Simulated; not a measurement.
# C3Mo2Lu2, r2SCAN: a self-consistent calculation at fixed positions

Program: an electronic-structure code (development build), plane waves with its own PAW datasets. The cell is a known structure type with other elements put in, then strained and with its atoms displaced. It was generated, and needn't be a real material.

## Input

Lengths are in Å, energies in eV and positions fractional. Keys for the starting density, mixing and convergence are left out.

```yaml
crystal:
  lattice:
    - [0.019271, 3.189122, 0.056789]
    - [5.857819, -1.560852, -0.079675]
    - [2.152151, -0.077929, -5.270481]
  atoms:
    - { symbol: C, position: [0.829027, 0.537181, 0.736105] }
    - { symbol: C, position: [0.276592, 0.481192, 0.212248] }
    - { symbol: C, position: [0.922692, 0.976516, 0.975139] }
    - { symbol: Mo, position: [0.99426, 0.299852, 0.678523] }
    - { symbol: Mo, position: [0.872119, 0.658053, 0.314793] }
    - { symbol: Lu, position: [0.317637, 0.768552, 0.813696] }
    - { symbol: Lu, position: [0.599493, 0.193158, 0.163466] }
kpoints:
  mp_grid: { grid: [6, 4, 4], shift: [0.0, 0.0, 0.0] }
magnetization:
  spin_polarized: false
scf:
  occupations: { method: fermi_dirac }
  lower_state_search: "off"
hamiltonian:
  pseudopotentials: { kind: paw }
  xc: r2scan
basis:
  ecutwfc: 500
```

## Result

- Free energy: -40176.8241 eV per cell, -5739.5463 eV per atom (its zero depends on the PAW datasets)
- Energy extrapolated to zero smearing: -40176.7718 eV per cell
- Valence electrons: 90
- k-points at the start of the run: 52
- Spin: not polarised

Electrons near each atom are the smooth valence density's integral over a sphere (radii in Å: C 1.06, Mo 1.40, Lu 1.40). The spheres may overlap, only waves up to 11 Å⁻¹ are summed, and the values aren't ionic charges.

| Atom | Electrons |
|---|---|
| C 1 | 4.26 |
| C 2 | 3.91 |
| C 3 | 3.93 |
| Mo 4 | 13.34 |
| Mo 5 | 13.05 |
| Lu 6 | 23.45 |
| Lu 7 | 23.10 |

Long-wave Fourier components of the smooth valence density, as its integral over the cell times exp(-iG·r), in electrons:

| h k l | d, Å | Re | Im |
|---|---|---|---|
| 0 1 0 | 5.411 | -2.96 | 0.85 |
| 0 0 1 | 5.249 | 14.2 | 1.86 |
| 0 1 1 | 4.810 | -8.53 | -1.96 |
| 0 1 -1 | 3.200 | 27.3 | 0.41 |
| 1 0 0 | 3.078 | -4.97 | 1.23 |
| 1 -1 0 | 3.038 | -29.6 | -3.88 |
| 0 2 1 | 2.905 | -28.3 | -9.23 |
| 0 1 2 | 2.829 | -29.2 | -6.85 |
| 1 -1 -1 | 2.808 | 10.3 | 5.92 |
| 1 0 1 | 2.748 | 9.34 | 6.04 |
| 0 2 0 | 2.706 | -30.1 | -8.87 |
| 0 0 2 | 2.624 | -28.9 | -3.66 |
| 1 0 -1 | 2.571 | -33.1 | -10.7 |
| 1 -1 1 | 2.481 | -28.5 | -7.93 |

This state isn't known to be the ground state.
